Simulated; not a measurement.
# Ag4Na2, PBE: a self-consistent calculation at fixed positions

Program: an electronic-structure code (development build), plane waves with its own PAW datasets. The cell matches entry 1509675 of the Crystallography Open Database, at 1.049 times its volume per atom.

## Input

Lengths are in Å, energies in eV and positions fractional. Keys for the starting density, mixing and convergence are left out.

```yaml
crystal:
  lattice:
    - [0.0, 4.02554, 4.02554]
    - [4.02554, 0.0, 4.02554]
    - [4.02554, 4.02554, 0.0]
  atoms:
    - { symbol: Ag, position: [0.625, 0.625, 0.625] }
    - { symbol: Ag, position: [0.125, 0.625, 0.625] }
    - { symbol: Ag, position: [0.625, 0.625, 0.125] }
    - { symbol: Ag, position: [0.625, 0.125, 0.625] }
    - { symbol: Na, position: [0.0, 0.0, 0.0] }
    - { symbol: Na, position: [0.25, 0.25, 0.25] }
kpoints:
  mp_grid: { grid: [4, 4, 4], shift: [0.0, 0.0, 0.0] }
magnetization:
  spin_polarized: false
scf:
  occupations: { method: fermi_dirac }
  lower_state_search: "off"
hamiltonian:
  pseudopotentials: { kind: paw }
  xc: pbe
basis:
  ecutwfc: 420
```

## Result

- Free energy: -33335.6849 eV per cell, -5555.9475 eV per atom (its zero depends on the PAW datasets)
- Energy extrapolated to zero smearing: -33335.6389 eV per cell
- Valence electrons: 94
- k-points at the start of the run: 8
- Spin: not polarised

Electrons near each atom are the smooth valence density's integral over a sphere (radii in Å: Ag 1.40, Na 1.40). The spheres may overlap, only waves up to 11 Å⁻¹ are summed, and the values aren't ionic charges.

| Atom | Electrons |
|---|---|
| Ag 1 | 18.05 |
| Ag 2 | 18.05 |
| Ag 3 | 18.05 |
| Ag 4 | 18.05 |
| Na 5 | 8.26 |
| Na 6 | 8.26 |

Long-wave Fourier components of the smooth valence density, as its integral over the cell times exp(-iG·r), in electrons:

| h k l | d, Å | Re | Im |
|---|---|---|---|
| 0 0 1 | 4.648 | -14.8 | 14.8 |
| 0 1 0 | 4.648 | -14.8 | 14.8 |
| 1 0 0 | 4.648 | -14.8 | 14.8 |
| 1 1 1 | 4.648 | -14.8 | -14.8 |
| 0 1 -1 | 2.846 | 13.0 | 0.00 |
| 1 0 -1 | 2.846 | 13.0 | 0.00 |
| 1 1 2 | 2.846 | 13.0 | 0.00 |
| 1 2 1 | 2.846 | 13.0 | 0.00 |
| 1 -1 0 | 2.846 | 13.0 | 0.00 |
| 2 1 1 | 2.846 | 13.0 | 0.00 |
| 0 1 2 | 2.428 | 20.9 | 20.9 |
| 0 2 1 | 2.428 | 20.9 | 20.9 |
| 1 0 2 | 2.428 | 20.9 | 20.9 |
| 1 1 -1 | 2.428 | 20.9 | -20.9 |

This state isn't known to be the ground state.
